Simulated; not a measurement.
# Cu2F2, BLYP: a self-consistent calculation at fixed positions

Program: an electronic-structure code (development build), plane waves with its own PAW datasets. The cell is strained, with displaced atoms. It was generated, and needn't be a real material.

## Input

Lengths are in Å, energies in eV and positions fractional. Keys for the starting density, mixing and convergence are left out.

```yaml
crystal:
  lattice:
    - [-4.157052, 2.173792, 2.04201]
    - [2.051813, -0.018741, 2.007325]
    - [2.037417, 2.095916, -0.004344]
  atoms:
    - { symbol: Cu, position: [0.983178, 0.98159, 0.03519] }
    - { symbol: Cu, position: [0.515007, 0.481859, 0.497849] }
    - { symbol: F, position: [0.134751, 0.396583, 0.383967] }
    - { symbol: F, position: [0.580323, 0.83989, 0.873212] }
kpoints:
  mp_grid: { grid: [4, 7, 7], shift: [0.0, 0.0, 0.5] }
magnetization:
  spin_polarized: false
scf:
  occupations: { method: fermi_dirac }
  lower_state_search: "off"
hamiltonian:
  pseudopotentials: { kind: paw }
  xc: blyp
basis:
  ecutwfc: 420
```

## Result

- Free energy: -14883.0541 eV per cell, -3720.7635 eV per atom (its zero depends on the PAW datasets)
- Energy extrapolated to zero smearing: -14883.0389 eV per cell
- Valence electrons: 52
- k-points at the start of the run: 99
- Spin: not polarised

Electrons near each atom are the smooth valence density's integral over a sphere (radii in Å: Cu 1.40, F 0.96). The spheres may overlap, only waves up to 11 Å⁻¹ are summed, and the values aren't ionic charges.

| Atom | Electrons |
|---|---|
| Cu 1 | 19.82 |
| Cu 2 | 21.14 |
| F 3 | 6.95 |
| F 4 | 7.12 |

Long-wave Fourier components of the smooth valence density, as its integral over the cell times exp(-iG·r), in electrons:

| h k l | d, Å | Re | Im |
|---|---|---|---|
| 1 0 0 | 4.828 | -1.31 | 1.73 |
| 0 0 1 | 2.520 | -0.61 | -2.89 |
| 1 -1 -1 | 2.466 | 0.33 | 5.48 |
| 0 1 0 | 2.443 | -1.28 | 1.19 |
| 2 0 0 | 2.414 | 27.6 | -8.36 |
| 1 -1 0 | 2.390 | 25.2 | 6.49 |
| 1 0 -1 | 2.370 | 24.0 | 11.9 |
| 0 1 1 | 2.363 | 25.5 | 9.34 |
| 1 0 1 | 2.120 | 15.6 | -3.09 |
| 2 -1 -1 | 2.061 | 14.3 | -1.63 |
| 1 1 0 | 2.017 | 15.3 | 1.61 |
| 2 -1 0 | 1.931 | 1.56 | 3.68 |
| 1 1 1 | 1.891 | 2.30 | -2.09 |
| 2 0 -1 | 1.875 | 1.17 | 5.60 |

This state isn't known to be the ground state.
